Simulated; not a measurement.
# TeO2Tb2, PBEsol: a self-consistent calculation at fixed positions

Program: an electronic-structure code (development build), plane waves with its own PAW datasets. The cell matches entry 1522152 of the Crystallography Open Database, at 1.009 times its volume per atom.

## Input

Lengths are in Å, energies in eV and positions fractional. Keys for the starting density, mixing and convergence are left out.

```yaml
crystal:
  lattice:
    - [-1.97558812, 1.97558812, 6.24640748]
    - [1.97558812, -1.97558812, 6.24640748]
    - [1.97558812, 1.97558812, -6.24640748]
  atoms:
    - { symbol: Te, position: [0.0, 0.0, 0.0] }
    - { symbol: O, position: [0.25, 0.75, 0.5] }
    - { symbol: O, position: [0.75, 0.25, 0.5] }
    - { symbol: Tb, position: [0.33894, 0.33894, 0.0] }
    - { symbol: Tb, position: [0.66106, 0.66106, 0.0] }
kpoints:
  mp_grid: { grid: [5, 5, 6], shift: [0.5, 0.5, 0.5] }
magnetization:
  spin_polarized: false
scf:
  occupations: { method: fermi_dirac, width: 0.0263 }
  lower_state_search: "off"
hamiltonian:
  pseudopotentials: { kind: paw }
  xc: pbesol
basis:
  ecutwfc: 420
```

## Result

- Free energy: -27695.5260 eV per cell, -5539.1052 eV per atom (its zero depends on the PAW datasets)
- Energy extrapolated to zero smearing: -27695.4380 eV per cell
- Valence electrons: 66
- k-points at the start of the run: 45
- Spin: not polarised

Electrons near each atom are the smooth valence density's integral over a sphere (radii in Å: Te 1.40, O 0.95, Tb 1.40). The spheres may overlap, only waves up to 11 Å⁻¹ are summed, and the values aren't ionic charges.

| Atom | Electrons |
|---|---|
| Te 1 | 14.12 |
| O 2 | 5.67 |
| O 3 | 5.67 |
| Tb 4 | 16.97 |
| Tb 5 | 16.97 |

Long-wave Fourier components of the smooth valence density, as its integral over the cell times exp(-iG·r), in electrons:

| h k l | d, Å | Re | Im |
|---|---|---|---|
| 1 1 -1 | 6.246 | -11.9 | 0.00 |
| 1 0 -1 | 3.767 | -3.08 | 0.00 |
| 0 1 0 | 3.767 | -3.08 | 0.00 |
| 0 1 -1 | 3.767 | -3.08 | 0.00 |
| 1 0 0 | 3.767 | -3.08 | 0.00 |
| 2 2 -2 | 3.123 | 4.17 | 0.00 |
| 1 2 -2 | 2.866 | 31.4 | 0.00 |
| 1 2 -1 | 2.866 | 31.4 | 0.00 |
| 2 1 -2 | 2.866 | 31.4 | 0.00 |
| 2 1 -1 | 2.866 | 31.4 | 0.00 |
| 0 0 1 | 2.794 | 22.1 | 0.00 |
| 1 -1 0 | 2.794 | 22.1 | 0.00 |
| 0 2 -1 | 2.550 | 7.08 | 0.00 |
| 1 1 -2 | 2.550 | 7.08 | 0.00 |

This state isn't known to be the ground state.
